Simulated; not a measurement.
# F8Zn2Sr2, a composed functional: a self-consistent calculation at fixed positions

Program: an electronic-structure code (development build), plane waves with its own PAW datasets. The cell is a crystal's, with a point defect. It was generated, and needn't be a real material.

## Input

Lengths are in Å, energies in eV and positions fractional. Keys for the starting density, mixing and convergence are left out.

```yaml
crystal:
  lattice:
    - [0.06651, 5.548718, -0.036825]
    - [5.443177, 0.06651, 0.032451]
    - [2.720126, 2.847011, -5.697252]
  atoms:
    - { symbol: F, position: [0.214395, 0.301369, 0.864434] }
    - { symbol: Zn, position: [0.098003, 0.184972, 0.337649] }
    - { symbol: F, position: [0.906817, 0.818775, 0.861885] }
    - { symbol: F, position: [0.561755, 0.479505, 0.336165] }
    - { symbol: F, position: [0.506139, 0.936985, 0.690778] }
    - { symbol: F, position: [0.675008, 0.077762, 0.147689] }
    - { symbol: F, position: [0.781454, 0.423644, 0.646829] }
    - { symbol: F, position: [0.167825, 0.751112, 0.180605] }
    - { symbol: F, position: [0.002728, 0.023885, 0.974903] }
    - { symbol: Zn, position: [0.763168, 0.261591, 0.490823] }
    - { symbol: Sr, position: [0.512468, 0.519554, 0.981279] }
    - { symbol: Sr, position: [0.243143, 0.755381, 0.49123] }
kpoints:
  mp_grid: { grid: [4, 4, 3], shift: [0.0, 0.5, 0.5] }
magnetization:
  spin_polarized: false
scf:
  occupations: { method: fermi_dirac, width: 0.0806 }
  lower_state_search: "off"
hamiltonian:
  pseudopotentials: { kind: paw }
  xc: { exchange: { b88: 0.28, slater: 0.72 }, correlation: vwn5 }
basis:
  ecutwfc: 420
```

## Result

- Free energy: -19939.8133 eV per cell, -1661.6511 eV per atom (its zero depends on the PAW datasets)
- Energy extrapolated to zero smearing: -19939.7563 eV per cell
- Valence electrons: 100
- k-points at the start of the run: 24
- Spin: not polarised

Electrons near each atom are the smooth valence density's integral over a sphere (radii in Å: F 0.96, Zn 1.40, Sr 1.40). The spheres may overlap, only waves up to 11 Å⁻¹ are summed, and the values aren't ionic charges.

| Atom | Electrons |
|---|---|
| F 1 | 6.59 |
| Zn 2 | 11.79 |
| F 3 | 6.61 |
| F 4 | 6.70 |
| F 5 | 6.71 |
| F 6 | 6.63 |
| F 7 | 6.82 |
| F 8 | 6.67 |
| F 9 | 6.48 |
| Zn 10 | 13.03 |
| Sr 11 | 8.14 |
| Sr 12 | 8.10 |

Long-wave Fourier components of the smooth valence density, as the integral over the cell of the density times exp(-iG·r), in electrons:

| h k l | d, Å | Re | Im |
|---|---|---|---|
| 0 0 1 | 5.694 | -4.05 | -3.82 |
| 1 0 1 | 5.014 | -4.33 | -7.74 |
| 1 0 0 | 4.960 | 4.64 | 4.15 |
| 0 1 0 | 4.934 | 3.14 | -10.6 |
| 0 1 1 | 4.887 | 0.81 | 9.22 |
| 1 1 1 | 3.933 | -6.63 | 1.62 |
| 1 -1 0 | 3.838 | 0.38 | 0.81 |
| 1 1 2 | 3.237 | 27.4 | -0.64 |
| 1 1 0 | 3.235 | 22.6 | -6.09 |
| 1 -1 1 | 3.210 | 25.5 | 2.23 |
| 1 -1 -1 | 3.156 | 19.8 | 3.12 |
| 1 0 2 | 3.153 | 13.2 | 16.7 |
| 0 1 -1 | 3.132 | 10.7 | 9.87 |
| 1 0 -1 | 3.113 | 8.71 | -4.24 |

This state isn't known to be the ground state.
